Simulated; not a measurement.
# Ag5Ba2NdS6, r2SCAN: a self-consistent calculation at fixed positions

Program: an electronic-structure code (development build), plane waves with its own PAW datasets. The cell is a known structure type with other elements put in, then strained and with its atoms displaced. It was generated, and needn't be a real material.

## Input

Lengths are in Å, energies in eV and positions fractional. Keys for the starting density, mixing and convergence are left out.

```yaml
crystal:
  lattice:
    - [-0.033331, 4.092948, 0.038697]
    - [6.904911, -2.101286, 0.087271]
    - [0.759971, -0.109653, -10.878457]
  atoms:
    - { symbol: Ag, position: [0.018545, 0.049669, 0.729669] }
    - { symbol: Ag, position: [0.95137, 0.938721, 0.26314] }
    - { symbol: Ag, position: [0.069352, 0.991068, 0.999894] }
    - { symbol: Ba, position: [0.296443, 0.518371, 0.296299] }
    - { symbol: Ba, position: [0.730601, 0.498431, 0.711246] }
    - { symbol: Nd, position: [0.502085, 0.002453, 0.518899] }
    - { symbol: S, position: [0.168966, 0.323966, 0.912895] }
    - { symbol: S, position: [0.849558, 0.692748, 0.114628] }
    - { symbol: S, position: [0.156029, 0.285008, 0.553147] }
    - { symbol: S, position: [0.863512, 0.718605, 0.443243] }
    - { symbol: Ag, position: [0.282365, 0.688653, 0.961922] }
    - { symbol: Ag, position: [0.635182, 0.295887, 0.027646] }
    - { symbol: S, position: [0.417933, 0.838418, 0.751586] }
    - { symbol: S, position: [0.631757, 0.172854, 0.249014] }
kpoints:
  mp_grid: { grid: [5, 3, 2], shift: [0.5, 0.0, 0.5] }
magnetization:
  spin_polarized: false
scf:
  occupations: { method: fermi_dirac }
  lower_state_search: standard
hamiltonian:
  pseudopotentials: { kind: paw }
  xc: r2scan
basis:
  ecutwfc: 500
```

## Result

- Free energy: -62741.4995 eV per cell, -4481.5357 eV per atom (its zero depends on the PAW datasets)
- Energy extrapolated to zero smearing: -62741.2963 eV per cell
- Valence electrons: 165
- k-points at the start of the run: 15
- Spin: not polarised

Electrons near each atom are the smooth valence density's integral over a sphere (radii in Å: Ag 1.40, Ba 1.40, Nd 1.40, S 1.32). The spheres may overlap, only waves up to 11 Å⁻¹ are summed, and the values aren't ionic charges.

| Atom | Electrons |
|---|---|
| Ag 1 | 18.20 |
| Ag 2 | 18.26 |
| Ag 3 | 18.20 |
| Ba 4 | 7.42 |
| Ba 5 | 7.39 |
| Nd 6 | 11.47 |
| S 7 | 5.55 |
| S 8 | 5.54 |
| S 9 | 5.45 |
| S 10 | 5.46 |
| Ag 11 | 18.14 |
| Ag 12 | 18.23 |
| S 13 | 5.48 |
| S 14 | 5.38 |

Long-wave Fourier components of the smooth valence density, as its integral over the cell times exp(-iG·r), in electrons:

| h k l | d, Å | Re | Im |
|---|---|---|---|
| 0 0 1 | 10.887 | 31.2 | 1.75 |
| 0 1 0 | 6.878 | 33.5 | 2.29 |
| 0 1 1 | 5.962 | 0.14 | 1.14 |
| 0 1 -1 | 5.678 | -11.4 | -1.10 |
| 0 0 2 | 5.444 | 13.7 | -1.69 |
| 0 1 2 | 4.385 | -22.2 | -8.60 |
| 0 1 -2 | 4.161 | 2.08 | 2.11 |
| 1 -1 0 | 3.938 | 17.2 | -9.10 |
| 1 0 0 | 3.906 | 21.5 | -6.16 |
| 1 -1 -1 | 3.744 | 3.81 | -8.10 |
| 1 0 -1 | 3.680 | -6.79 | -9.31 |
| 1 0 1 | 3.673 | 17.4 | -9.44 |
| 1 -1 1 | 3.664 | -9.90 | -13.8 |
| 0 0 3 | 3.629 | 39.2 | 5.81 |

This state isn't known to be the ground state.
